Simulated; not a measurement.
# K2Cl2B2F8, r2SCAN: a self-consistent calculation at fixed positions

Program: an electronic-structure code (development build), plane waves with its own PAW datasets. The cell is a known structure type with other elements put in, at an estimated volume, with no exact symmetry. It was generated, and needn't be a real material.

## Input

Lengths are in Å, energies in eV and positions fractional. Keys for the starting density, mixing and convergence are left out.

```yaml
crystal:
  lattice:
    - [5.23001726, -0.05854671, -0.12650415]
    - [-0.1047197, 9.36646755, -0.002878]
    - [-0.1145503, -0.00145749, 4.52052117]
  atoms:
    - { symbol: K, position: [2.0e-05, 0.702489, 0.982552] }
    - { symbol: K, position: [0.498937, 0.299432, 0.476191] }
    - { symbol: Cl, position: [0.496993, 0.521128, 0.989269] }
    - { symbol: Cl, position: [0.002995, 0.48089, 0.485671] }
    - { symbol: B, position: [0.49771, 0.867924, 0.402983] }
    - { symbol: B, position: [0.998477, 0.133251, 0.901383] }
    - { symbol: F, position: [0.496774, 0.857809, 0.105362] }
    - { symbol: F, position: [0.996896, 0.143589, 0.604191] }
    - { symbol: F, position: [0.280656, 0.797372, 0.47284] }
    - { symbol: F, position: [0.221309, 0.200914, 0.964643] }
    - { symbol: F, position: [0.720725, 0.798707, 0.468065] }
    - { symbol: F, position: [0.776371, 0.199326, 0.96477] }
    - { symbol: F, position: [0.498421, 0.008214, 0.480184] }
    - { symbol: F, position: [0.004467, 0.990906, 0.975216] }
kpoints:
  mp_grid: { grid: [4, 2, 4], shift: [0.5, 0.5, 0.0] }
magnetization:
  spin_polarized: false
scf:
  occupations: { method: fermi_dirac }
hamiltonian:
  pseudopotentials: { kind: paw }
  xc: r2scan
basis:
  ecutwfc: 500
```

## Result

- Free energy: -12054.1405 eV per cell, -861.0100 eV per atom (its zero depends on the PAW datasets)
- Energy extrapolated to zero smearing: -12053.9480 eV per cell
- Valence electrons: 94
- k-points at the start of the run: 16
- Spin: not polarised

Electrons near each atom are the smooth valence density's integral over a sphere (radii in Å: K 1.40, Cl 1.28, B 1.15, F 0.96). The spheres may overlap, only waves up to 11 Å⁻¹ are summed, and the values aren't ionic charges.

| Atom | Electrons |
|---|---|
| K 1 | 7.83 |
| K 2 | 7.83 |
| Cl 3 | 5.97 |
| Cl 4 | 5.97 |
| B 5 | 6.98 |
| B 6 | 6.99 |
| F 7 | 6.86 |
| F 8 | 6.86 |
| F 9 | 6.89 |
| F 10 | 6.90 |
| F 11 | 6.87 |
| F 12 | 6.87 |
| F 13 | 6.86 |
| F 14 | 6.85 |

Long-wave Fourier components of the smooth valence density, as its integral over the cell times exp(-iG·r), in electrons:

| h k l | d, Å | Re | Im |
|---|---|---|---|
| 0 1 0 | 9.365 | 16.4 | 0.15 |
| 1 0 0 | 5.224 | -0.20 | -0.49 |
| 0 2 0 | 4.682 | -12.3 | -0.14 |
| 1 -1 0 | 4.606 | -0.25 | 4.85 |
| 1 1 0 | 4.519 | 0.20 | -4.71 |
| 0 0 1 | 4.516 | -0.12 | 0.24 |
| 0 1 -1 | 4.070 | -10.1 | -4.15 |
| 0 1 1 | 4.066 | 10.4 | -3.16 |
| 1 -2 0 | 3.526 | -0.34 | 19.5 |
| 1 0 -1 | 3.503 | 11.7 | -12.2 |
| 1 2 0 | 3.449 | 0.31 | -19.8 |
| 1 0 1 | 3.336 | 11.4 | 11.6 |
| 1 -1 -1 | 3.296 | 12.8 | -7.64 |
| 1 1 -1 | 3.267 | 12.3 | -7.39 |

This state isn't known to be the ground state.
